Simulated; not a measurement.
# Sr4Zn4As6, a composed functional: a self-consistent calculation at fixed positions

Program: an electronic-structure code (development build), plane waves with its own PAW datasets. The cell is a slab in vacuum. It was generated, and needn't be a real material.

## Input

Lengths are in Å, energies in eV and positions fractional. Keys for the starting density, mixing and convergence are left out.

```yaml
crystal:
  lattice:
    - [11.918863, 0.0, 0.0]
    - [-0.346656, -4.239314, 0.0]
    - [0.0, 0.0, 19.281616]
  atoms:
    - { symbol: Sr, position: [0.290904, 0.333095, 0.037295] }
    - { symbol: Sr, position: [0.620536, 0.772015, 0.05994] }
    - { symbol: Sr, position: [0.625149, 0.847347, 0.268661] }
    - { symbol: Sr, position: [0.888891, 0.844873, 0.143421] }
    - { symbol: Zn, position: [0.467466, 0.283112, 0.179431] }
    - { symbol: Zn, position: [0.045331, 0.258527, 0.231088] }
    - { symbol: Zn, position: [0.351297, 0.749032, 0.258706] }
    - { symbol: Zn, position: [0.182488, 0.821156, 0.152666] }
    - { symbol: As, position: [0.685238, 0.390454, 0.157486] }
    - { symbol: As, position: [0.828169, 0.307249, 0.256043] }
    - { symbol: As, position: [0.091843, 0.282802, 0.097929] }
    - { symbol: As, position: [0.439837, 0.247194, 0.307156] }
    - { symbol: As, position: [0.150025, 0.756843, 0.278574] }
    - { symbol: As, position: [0.402552, 0.829841, 0.14786] }
kpoints:
  mp_grid: { grid: [2, 4, 1], shift: [0.5, 0.0, 0.0] }
magnetization:
  spin_polarized: false
scf:
  occupations: { method: fermi_dirac }
  lower_state_search: "off"
hamiltonian:
  pseudopotentials: { kind: paw }
  xc: { exchange: rpbe, correlation: none }
basis:
  ecutwfc: 420
```

## Result

- Free energy: -56049.5248 eV per cell, -4003.5375 eV per atom (its zero depends on the PAW datasets)
- Energy extrapolated to zero smearing: -56049.4447 eV per cell
- Valence electrons: 178
- k-points at the start of the run: 4
- Spin: not polarised

Electrons near each atom are the smooth valence density's integral over a sphere (radii in Å: Sr 1.40, Zn 1.40, As 1.40). The spheres may overlap, only waves up to 11 Å⁻¹ are summed, and the values aren't ionic charges.

| Atom | Electrons |
|---|---|
| Sr 1 | 8.09 |
| Sr 2 | 8.12 |
| Sr 3 | 8.09 |
| Sr 4 | 8.09 |
| Zn 5 | 11.71 |
| Zn 6 | 11.20 |
| Zn 7 | 11.55 |
| Zn 8 | 11.33 |
| As 9 | 14.28 |
| As 10 | 14.02 |
| As 11 | 14.21 |
| As 12 | 14.09 |
| As 13 | 14.01 |
| As 14 | 14.56 |

Long-wave Fourier components of the smooth valence density, as its integral over the cell times exp(-iG·r), in electrons:

| h k l | d, Å | Re | Im |
|---|---|---|---|
| 0 0 1 | 19.282 | 56.6 | -143 |
| 1 0 0 | 11.879 | -14.4 | -23.0 |
| 1 0 1 | 10.114 | -17.0 | 3.31 |
| 1 0 -1 | 10.114 | 14.8 | -18.0 |
| 0 0 2 | 9.641 | -73.6 | -63.0 |
| 1 0 2 | 7.486 | 0.84 | 1.65 |
| 1 0 -2 | 7.486 | 7.95 | 5.18 |
| 0 0 3 | 6.427 | -27.6 | 23.6 |
| 2 0 0 | 5.940 | 2.94 | -5.19 |
| 2 0 1 | 5.676 | -3.70 | -16.3 |
| 2 0 -1 | 5.676 | -4.08 | -5.98 |
| 1 0 3 | 5.653 | -5.03 | -6.93 |
| 1 0 -3 | 5.653 | -1.64 | -5.82 |
| 2 0 2 | 5.057 | -18.5 | -9.21 |

This state isn't known to be the ground state.
